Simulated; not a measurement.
# Ga2Pt2Mn2, a composed functional: a self-consistent calculation at fixed positions

Program: an electronic-structure code (development build), plane waves with its own PAW datasets. The cell is strained, with displaced atoms. It was generated, and needn't be a real material.

## Input

Lengths are in Å, energies in eV and positions fractional. Keys for the starting density, mixing and convergence are left out.

```yaml
crystal:
  lattice:
    - [4.23843, -0.067181, -0.007523]
    - [-2.177396, 3.803443, 0.033644]
    - [-0.009692, 0.044455, 5.610964]
  atoms:
    - { symbol: Ga, position: [0.308676, 0.647566, 0.732844] }
    - { symbol: Ga, position: [0.683157, 0.380757, 0.230462] }
    - { symbol: Pt, position: [0.357564, 0.687224, 0.242973] }
    - { symbol: Pt, position: [0.700883, 0.336702, 0.743482] }
    - { symbol: Mn, position: [0.978005, 0.974755, 0.002536] }
    - { symbol: Mn, position: [0.966425, 0.969472, 0.467552] }
kpoints:
  mp_grid: { grid: [5, 5, 3], shift: [0.0, 0.5, 0.0] }
magnetization:
  spin_polarized: false
scf:
  occupations: { method: fermi_dirac }
  lower_state_search: "off"
hamiltonian:
  pseudopotentials: { kind: paw }
  xc:
    exchange: { pbe: { weight: 1.0, kappa: 0.606, mu: 0.1606 } }
    correlation: { pbe: { weight: 1.0, beta: 0.0504 } }
basis:
  ecutwfc: 420
```

## Result

- Free energy: -40147.7104 eV per cell, -6691.2851 eV per atom (its zero depends on the PAW datasets)
- Energy extrapolated to zero smearing: -40147.5044 eV per cell
- Valence electrons: 92
- k-points at the start of the run: 38
- Spin: not polarised

Electrons near each atom are the smooth valence density's integral over a sphere (radii in Å: Ga 1.40, Pt 1.40, Mn 1.40). The spheres may overlap, only waves up to 11 Å⁻¹ are summed, and the values aren't ionic charges.

| Atom | Electrons |
|---|---|
| Ga 1 | 12.51 |
| Ga 2 | 12.49 |
| Pt 3 | 17.17 |
| Pt 4 | 17.17 |
| Mn 5 | 14.37 |
| Mn 6 | 14.37 |

Long-wave Fourier components of the smooth valence density, as the integral over the cell of the density times exp(-iG·r), in electrons:

| h k l | d, Å | Re | Im |
|---|---|---|---|
| 0 0 1 | 5.610 | 0.50 | -2.88 |
| 0 1 0 | 3.768 | -2.10 | 6.21 |
| 1 -1 0 | 3.744 | 0.12 | 0.59 |
| 1 0 0 | 3.645 | 3.33 | 6.06 |
| 0 1 1 | 3.151 | 6.99 | -3.67 |
| 1 -1 -1 | 3.129 | -1.39 | 4.75 |
| 0 1 -1 | 3.106 | -6.65 | 1.59 |
| 1 -1 1 | 3.099 | 2.22 | -7.84 |
| 1 0 1 | 3.063 | -1.77 | 2.18 |
| 1 0 -1 | 3.050 | 1.89 | -1.30 |
| 0 0 2 | 2.805 | -18.2 | -2.10 |
| 0 1 2 | 2.267 | 32.2 | 7.31 |
| 1 -1 -2 | 2.256 | 31.4 | -5.53 |
| 1 -1 2 | 2.233 | 30.4 | 4.90 |

This state isn't known to be the ground state. Spin polarisation was switched off, and a magnetic state may lie much lower.
